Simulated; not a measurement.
# Ge2LuRh2, a composed functional: a self-consistent calculation at fixed positions

Program: an electronic-structure code (development build), plane waves with its own PAW datasets. The cell is a known structure type with other elements put in, at an estimated volume. It was generated, and needn't be a real material.

## Input

Lengths are in Å, energies in eV and positions fractional. Keys for the starting density, mixing and convergence are left out.

```yaml
crystal:
  lattice:
    - [0.0, 4.050846, 0.0]
    - [4.050846, 0.0, 0.0]
    - [2.025423, 2.025423, -4.971263]
  atoms:
    - { symbol: Ge, position: [0.362, 0.362, 0.276] }
    - { symbol: Ge, position: [0.638, 0.638, 0.724] }
    - { symbol: Lu, position: [0.0, 0.0, 0.0] }
    - { symbol: Rh, position: [0.75, 0.25, 0.5] }
    - { symbol: Rh, position: [0.25, 0.75, 0.5] }
kpoints:
  mp_grid: { grid: [3, 3, 3], shift: [0, 0, 0] }
magnetization:
  spin_polarized: false
scf:
  occupations: { method: fermi_dirac, width: 0.0972 }
hamiltonian:
  pseudopotentials: { kind: paw }
  xc: { preset: r2scan0, exx: 0.179 }
basis:
  ecutwfc: 500
```

## Result

The hybrid ran on the mesh above. Its free energy and density were then corrected to a 5×5×4 mesh, by adding the change that an r2SCAN run showed between the two meshes.

- Free energy: -36177.2708 eV per cell, -7235.4542 eV per atom (its zero depends on the PAW datasets)
- Valence electrons: 87
- k-points at the start of the run: 6
- Spin: not polarised

Electrons near each atom are the smooth valence density's integral over a sphere (radii in Å: Ge 1.40, Lu 1.40, Rh 1.40). The spheres may overlap, only waves up to 11 Å⁻¹ are summed, and the values aren't ionic charges.

| Atom | Electrons |
|---|---|
| Ge 1 | 13.73 |
| Ge 2 | 13.73 |
| Lu 3 | 22.77 |
| Rh 4 | 16.81 |
| Rh 5 | 16.81 |

Long-wave Fourier components of the smooth valence density, as the integral over the cell of the density times exp(-iG·r), in electrons:

| h k l | d, Å | Re | Im |
|---|---|---|---|
| 0 0 1 | 4.971 | -11.1 | 0.00 |
| 0 1 0 | 3.751 | 5.16 | 0.00 |
| 0 1 1 | 3.751 | 5.16 | 0.00 |
| 1 0 0 | 3.751 | 5.16 | 0.00 |
| 1 0 1 | 3.751 | 5.16 | 0.00 |
| 1 1 1 | 2.864 | 14.7 | 0.00 |
| 1 -1 0 | 2.864 | 14.7 | 0.00 |
| 0 1 2 | 2.565 | 30.5 | 0.00 |
| 0 1 -1 | 2.565 | 30.5 | 0.00 |
| 1 0 2 | 2.565 | 30.5 | 0.00 |
| 1 0 -1 | 2.565 | 30.5 | 0.00 |
| 0 0 2 | 2.486 | 16.5 | 0.00 |
| 1 1 0 | 2.482 | 30.1 | 0.00 |
| 1 1 2 | 2.482 | 30.1 | 0.00 |

This state isn't known to be the ground state.
